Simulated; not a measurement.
# O6Ge2Cu2, r2SCAN: a self-consistent calculation at fixed positions

Program: an electronic-structure code (development build), plane waves with its own PAW datasets. The cell matches entry 1528527 of the Crystallography Open Database, at 1.004 times its volume per atom.

## Input

Lengths are in Å, energies in eV and positions fractional. Keys for the starting density, mixing and convergence are left out.

```yaml
crystal:
  lattice:
    - [4.806029, 0.0, 0.0]
    - [0.0, 8.510676, 0.0]
    - [0.0, 0.0, 2.93368]
  atoms:
    - { symbol: O, position: [0.807, 0.153, 0.5] }
    - { symbol: O, position: [0.193, 0.653, 0.5] }
    - { symbol: O, position: [0.302, 0.0, 0.0] }
    - { symbol: O, position: [0.698, 0.5, 0.0] }
    - { symbol: Ge, position: [0.08, 0.0, 0.5] }
    - { symbol: Ge, position: [0.92, 0.5, 0.5] }
    - { symbol: Cu, position: [0.5, 0.25, 0.0] }
    - { symbol: Cu, position: [0.5, 0.75, 0.0] }
    - { symbol: O, position: [0.807, 0.847, 0.5] }
    - { symbol: O, position: [0.193, 0.347, 0.5] }
kpoints:
  mp_grid: { grid: [4, 2, 6], shift: [0.0, 0.0, 0.0] }
magnetization:
  spin_polarized: true
  magnetic_field: -79.74
scf:
  occupations: { method: gaussian, width: 0.0162 }
hamiltonian:
  pseudopotentials: { kind: paw }
  xc: r2scan
basis:
  ecutwfc: 500
```

## Result

- Free energy: -25272.1352 eV per cell, -2527.2135 eV per atom (its zero depends on the PAW datasets)
- Energy extrapolated to zero smearing: -25272.1349 eV per cell
- Valence electrons: 102
- k-points at the start of the run: 24
- Spin: collinear
- Total spin moment of the cell: about -2.0 μB

Electrons near each atom are the smooth valence density's integral over a sphere (radii in Å: O 0.95, Ge 1.40, Cu 1.40). The spheres may overlap, only waves up to 11 Å⁻¹ are summed, and the values aren't ionic charges. The spin moments are the program's own, from other spheres that don't overlap.

| Atom | Electrons | Spin moment, μB |
|---|---|---|
| O 1 | 5.58 | -0.30 |
| O 2 | 5.58 | -0.30 |
| O 3 | 5.75 | 0.01 |
| O 4 | 5.75 | 0.01 |
| Ge 5 | 14.13 | 0.01 |
| Ge 6 | 14.13 | 0.01 |
| Cu 7 | 18.10 | -0.43 |
| Cu 8 | 18.10 | -0.43 |
| O 9 | 5.58 | -0.30 |
| O 10 | 5.58 | -0.30 |

Long-wave Fourier components of the smooth valence density, as its integral over the cell times exp(-iG·r), in electrons:

| h k l | d, Å | Re | Im |
|---|---|---|---|
| 1 0 0 | 4.806 | -9.17 | 0.00 |
| 0 2 0 | 4.255 | -7.40 | 0.00 |
| 1 1 0 | 4.185 | 0.00 | -8.97 |
| 1 -1 0 | 4.185 | 0.00 | -8.97 |
| 1 2 0 | 3.186 | 41.4 | 0.00 |
| 1 -2 0 | 3.186 | 41.4 | 0.00 |
| 0 0 1 | 2.934 | 1.41 | 0.00 |
| 1 0 1 | 2.504 | -49.6 | 0.00 |
| 1 0 -1 | 2.504 | -49.6 | 0.00 |
| 1 3 0 | 2.443 | 0.00 | -29.0 |
| 1 -3 0 | 2.443 | 0.00 | -29.0 |
| 0 2 1 | 2.415 | -30.1 | 0.00 |
| 0 2 -1 | 2.415 | -30.1 | 0.00 |
| 2 0 0 | 2.403 | 17.7 | 0.00 |

This state isn't known to be the ground state.
